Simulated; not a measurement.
# AuCoO2, PBE0: a self-consistent calculation at fixed positions

Program: an electronic-structure code (development build), plane waves with its own PAW datasets. The cell is a known structure type with other elements put in, at an estimated volume. It was generated, and needn't be a real material.

## Input

Lengths are in Å, energies in eV and positions fractional. Keys for the starting density, mixing and convergence are left out.

```yaml
crystal:
  lattice:
    - [1.48779703, 2.57693821, 0.0]
    - [-1.48779703, 2.57693821, 0.0]
    - [0.0, -1.71795881, 6.23358312]
  atoms:
    - { symbol: Au, position: [0.0, 0.0, 0.0] }
    - { symbol: Co, position: [0.5, 0.5, 0.5], spin: 3.0 }
    - { symbol: O, position: [0.11215, 0.11215, 0.33645] }
    - { symbol: O, position: [0.88785, 0.88785, 0.66355] }
kpoints:
  mp_grid: { grid: [4, 4, 2], shift: [0, 0, 0] }
magnetization:
  spin_polarized: true
scf:
  occupations: { method: cold, width: 0.2023 }
hamiltonian:
  pseudopotentials: { kind: paw }
  xc: pbe0
basis:
  ecutwfc: 420
```

## Result

The hybrid ran on the mesh above. Its free energy and density were then corrected to a 7×7×3 mesh, by adding the change that a PBE run showed between the two meshes.

- Free energy: -19406.3356 eV per cell, -4851.5839 eV per atom (its zero depends on the PAW datasets)
- Valence electrons: 48
- k-points at the start of the run: 14
- Spin: collinear, with every site's spin moment under 0.01 μB

Electrons near each atom are the smooth valence density's integral over a sphere (radii in Å: Au 1.40, Co 1.39, O 0.95). The spheres may overlap, only waves up to 11 Å⁻¹ are summed, and the values aren't ionic charges.

| Atom | Electrons |
|---|---|
| Au 1 | 17.86 |
| Co 2 | 17.09 |
| O 3 | 5.67 |
| O 4 | 5.67 |

Long-wave Fourier components of the smooth valence density, as its integral over the cell times exp(-iG·r), in electrons:

| h k l | d, Å | Re | Im |
|---|---|---|---|
| 0 0 1 | 6.234 | -4.55 | 0.00 |
| 0 0 2 | 3.117 | 20.6 | 0.00 |
| 0 1 0 | 2.553 | 4.50 | 0.00 |
| 1 0 0 | 2.553 | 4.50 | 0.00 |
| 1 1 -1 | 2.553 | 4.50 | 0.00 |
| 0 1 -1 | 2.484 | 22.0 | 0.00 |
| 1 0 -1 | 2.484 | 22.0 | 0.00 |
| 1 1 0 | 2.484 | 22.0 | 0.00 |
| 1 1 -2 | 2.257 | 12.4 | 0.00 |
| 0 1 1 | 2.257 | 12.4 | 0.00 |
| 1 0 1 | 2.257 | 12.4 | 0.00 |
| 0 1 -2 | 2.122 | -8.16 | 0.00 |
| 1 0 -2 | 2.122 | -8.16 | 0.00 |
| 1 1 1 | 2.122 | -8.16 | 0.00 |

This state isn't known to be the ground state. A hybrid can settle in a wrong state on a partly filled d or f shell, so these values are doubtful.
